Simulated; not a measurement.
# O6CaBa2H, PBE: a self-consistent calculation at fixed positions

Program: an electronic-structure code (development build), plane waves with its own PAW datasets. The cell is a known structure type with other elements put in, at an estimated volume. It was generated, and needn't be a real material.

## Input

Lengths are in Å, energies in eV and positions fractional. Keys for the starting density, mixing and convergence are left out.

```yaml
crystal:
  lattice:
    - [0.0, 5.829609, 0.0]
    - [5.829609, 0.0, 0.0]
    - [2.914805, 2.914805, -4.127422]
  atoms:
    - { symbol: O, position: [0.275, 0.211, 0.0] }
    - { symbol: O, position: [0.211, 0.725, 0.0] }
    - { symbol: O, position: [0.725, 0.789, 0.0] }
    - { symbol: O, position: [0.789, 0.275, 0.0] }
    - { symbol: Ca, position: [0.5, 0.5, 0.0] }
    - { symbol: Ba, position: [0.75, 0.25, 0.5] }
    - { symbol: Ba, position: [0.25, 0.75, 0.5] }
    - { symbol: H, position: [0.0, 0.0, 0.0] }
    - { symbol: O, position: [0.223, 0.223, 0.554] }
    - { symbol: O, position: [0.777, 0.777, 0.446] }
kpoints:
  mp_grid: { grid: [4, 4, 4], shift: [0.0, 0.0, 0.0] }
magnetization:
  spin_polarized: false
scf:
  occupations: { method: fermi_dirac }
  lower_state_search: "off"
hamiltonian:
  pseudopotentials: { kind: paw }
  xc: pbe
basis:
  ecutwfc: 420
```

## Result

- Free energy: -17131.1780 eV per cell, -1713.1178 eV per atom (its zero depends on the PAW datasets)
- Energy extrapolated to zero smearing: -17130.9297 eV per cell
- Valence electrons: 67
- k-points at the start of the run: 14
- Spin: not polarised

Electrons near each atom are the smooth valence density's integral over a sphere (radii in Å: O 0.95, Ca 1.40, Ba 1.40, H 0.66). The spheres may overlap, only waves up to 11 Å⁻¹ are summed, and the values aren't ionic charges.

| Atom | Electrons |
|---|---|
| O 1 | 5.42 |
| O 2 | 5.42 |
| O 3 | 5.42 |
| O 4 | 5.42 |
| Ca 5 | 9.15 |
| Ba 6 | 7.38 |
| Ba 7 | 7.38 |
| H 8 | 0.32 |
| O 9 | 5.39 |
| O 10 | 5.39 |

Long-wave Fourier components of the smooth valence density, as its integral over the cell times exp(-iG·r), in electrons:

| h k l | d, Å | Re | Im |
|---|---|---|---|
| 0 1 0 | 4.762 | -4.17 | 0.00 |
| 1 0 0 | 4.762 | -4.17 | 0.00 |
| 1 0 1 | 4.762 | -4.17 | 0.00 |
| 0 1 1 | 4.762 | -4.17 | 0.00 |
| 0 0 1 | 4.127 | 7.88 | 0.00 |
| 1 1 1 | 4.122 | 6.42 | 0.00 |
| 1 -1 0 | 4.122 | 6.42 | 0.00 |
| 1 1 0 | 2.917 | 3.64 | 0.00 |
| 1 1 2 | 2.917 | 3.64 | 0.00 |
| 1 -1 1 | 2.917 | 3.64 | 0.00 |
| 1 -1 -1 | 2.917 | 3.64 | 0.00 |
| 0 2 1 | 2.915 | 5.23 | 0.00 |
| 2 0 1 | 2.915 | 5.23 | 0.00 |
| 1 0 2 | 2.488 | -7.54 | 0.00 |

This state isn't known to be the ground state.
